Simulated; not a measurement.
# MnPd, a composed functional: a self-consistent calculation at fixed positions

Program: an electronic-structure code (development build), plane waves with its own PAW datasets. The cell is a known structure type with other elements put in, then strained and with its atoms displaced. It was generated, and needn't be a real material.

## Input

Lengths are in Å, energies in eV and positions fractional. Keys for the starting density, mixing and convergence are left out.

```yaml
crystal:
  lattice:
    - [2.921361, 0.008934, -3.4e-05]
    - [0.008934, 2.91547, 0.006604]
    - [-4.2e-05, 0.008229, 3.638703]
  atoms:
    - { symbol: Mn, position: [0.927749, 0.017795, 0.102775], spin: 4.5 }
    - { symbol: Pd, position: [0.4314, 0.520176, 0.490296], spin: 1.0 }
kpoints:
  mp_grid: { grid: [6, 6, 5], shift: [0, 0, 0] }
magnetization:
  spin_polarized: true
scf:
  occupations: { method: gaussian, width: 0.103 }
hamiltonian:
  pseudopotentials: { kind: paw }
  xc: { preset: r2scan0, exx: 0.387 }
basis:
  ecutwfc: 500
```

## Result

- Free energy: -10887.0931 eV per cell, -5443.5466 eV per atom (its zero depends on the PAW datasets)
- Energy extrapolated to zero smearing: -10887.0931 eV per cell
- Valence electrons: 33
- k-points at the start of the run: 92
- Spin: collinear
- Total spin moment of the cell: about 4.8 μB

Electrons near each atom are the smooth valence density's integral over a sphere (radii in Å: Mn 1.40, Pd 1.40). The spheres may overlap, only waves up to 11 Å⁻¹ are summed, and the values aren't ionic charges. The spin moments are the program's own, from other spheres that don't overlap.

| Atom | Electrons | Spin moment, μB |
|---|---|---|
| Mn 1 | 14.25 | 4.38 |
| Pd 2 | 17.58 | 0.28 |

Long-wave Fourier components of the smooth valence density, as its integral over the cell times exp(-iG·r), in electrons:

| h k l | d, Å | Re | Im |
|---|---|---|---|
| 0 0 1 | 3.639 | -4.23 | -7.75 |
| 1 0 0 | 2.921 | -1.29 | -0.33 |
| 0 1 0 | 2.915 | -1.27 | 0.32 |
| 0 1 1 | 2.280 | 15.0 | -6.39 |
| 1 0 -1 | 2.278 | 12.1 | 10.7 |
| 1 0 1 | 2.278 | 16.1 | 2.58 |
| 0 1 -1 | 2.270 | 15.9 | 2.64 |
| 1 1 0 | 2.070 | 14.8 | 4.97 |
| 1 -1 0 | 2.057 | 13.1 | 8.27 |
| 0 0 2 | 1.819 | 8.12 | -5.81 |
| 1 1 1 | 1.802 | 0.66 | -4.23 |
| 1 1 -1 | 1.797 | -2.28 | 4.14 |
| 1 -1 -1 | 1.793 | -3.04 | 3.37 |
| 1 -1 1 | 1.788 | 1.70 | -4.08 |

A later search on this cell and these settings reached a lower state, so the state above isn't the ground state.
